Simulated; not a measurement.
# KBiPt3, a composed functional: a self-consistent calculation at fixed positions

Program: an electronic-structure code (development build), plane waves with its own PAW datasets. The cell is a known structure type with other elements put in, at an estimated volume. It was generated, and needn't be a real material.

## Input

Lengths are in Å, energies in eV and positions fractional. Keys for the starting density, mixing and convergence are left out.

```yaml
crystal:
  lattice:
    - [4.564677, 0.0, 0.0]
    - [0.0, 4.564677, 0.0]
    - [0.0, 0.0, 4.564677]
  atoms:
    - { symbol: K, position: [0.0, 0.0, 0.0] }
    - { symbol: Bi, position: [0.5, 0.5, 0.5] }
    - { symbol: Pt, position: [0.5, 0.5, 0.0] }
    - { symbol: Pt, position: [0.0, 0.5, 0.5] }
    - { symbol: Pt, position: [0.5, 0.0, 0.5] }
kpoints:
  mp_grid: { grid: [2, 2, 2], shift: [0, 0, 0] }
magnetization:
  spin_polarized: false
scf:
  occupations: { method: fermi_dirac, width: 0.1178 }
hamiltonian:
  pseudopotentials: { kind: paw }
  xc: { preset: r2scan0, exx: 0.1 }
basis:
  ecutwfc: 500
```

## Result

The hybrid ran on the mesh above. Its free energy and density were then corrected to a 4×4×4 mesh, by adding the change that an r2SCAN run showed between the two meshes.

- Free energy: -51550.5118 eV per cell, -10310.1024 eV per atom (its zero depends on the PAW datasets)
- Valence electrons: 78
- k-points at the start of the run: 4
- Spin: not polarised

Electrons near each atom are the smooth valence density's integral over a sphere (radii in Å: K 1.40, Bi 1.40, Pt 1.40). The spheres may overlap, only waves up to 11 Å⁻¹ are summed, and the values aren't ionic charges.

| Atom | Electrons |
|---|---|
| K 1 | 7.96 |
| Bi 2 | 14.62 |
| Pt 3 | 17.53 |
| Pt 4 | 17.53 |
| Pt 5 | 17.53 |

Long-wave Fourier components of the smooth valence density, as its integral over the cell times exp(-iG·r), in electrons:

| h k l | d, Å | Re | Im |
|---|---|---|---|
| 0 0 1 | 4.565 | -18.6 | 0.00 |
| 0 1 0 | 4.565 | -18.6 | 0.00 |
| 1 0 0 | 4.565 | -18.6 | 0.00 |
| 0 1 1 | 3.228 | 2.12 | 0.00 |
| 0 1 -1 | 3.228 | 2.12 | 0.00 |
| 1 0 1 | 3.228 | 2.12 | 0.00 |
| 1 0 -1 | 3.228 | 2.12 | 0.00 |
| 1 1 0 | 3.228 | 2.12 | 0.00 |
| 1 -1 0 | 3.228 | 2.12 | 0.00 |
| 1 1 1 | 2.635 | 26.4 | 0.00 |
| 1 1 -1 | 2.635 | 26.4 | 0.00 |
| 1 -1 1 | 2.635 | 26.4 | 0.00 |
| 1 -1 -1 | 2.635 | 26.4 | 0.00 |
| 0 0 2 | 2.282 | 33.1 | 0.00 |

This state isn't known to be the ground state.
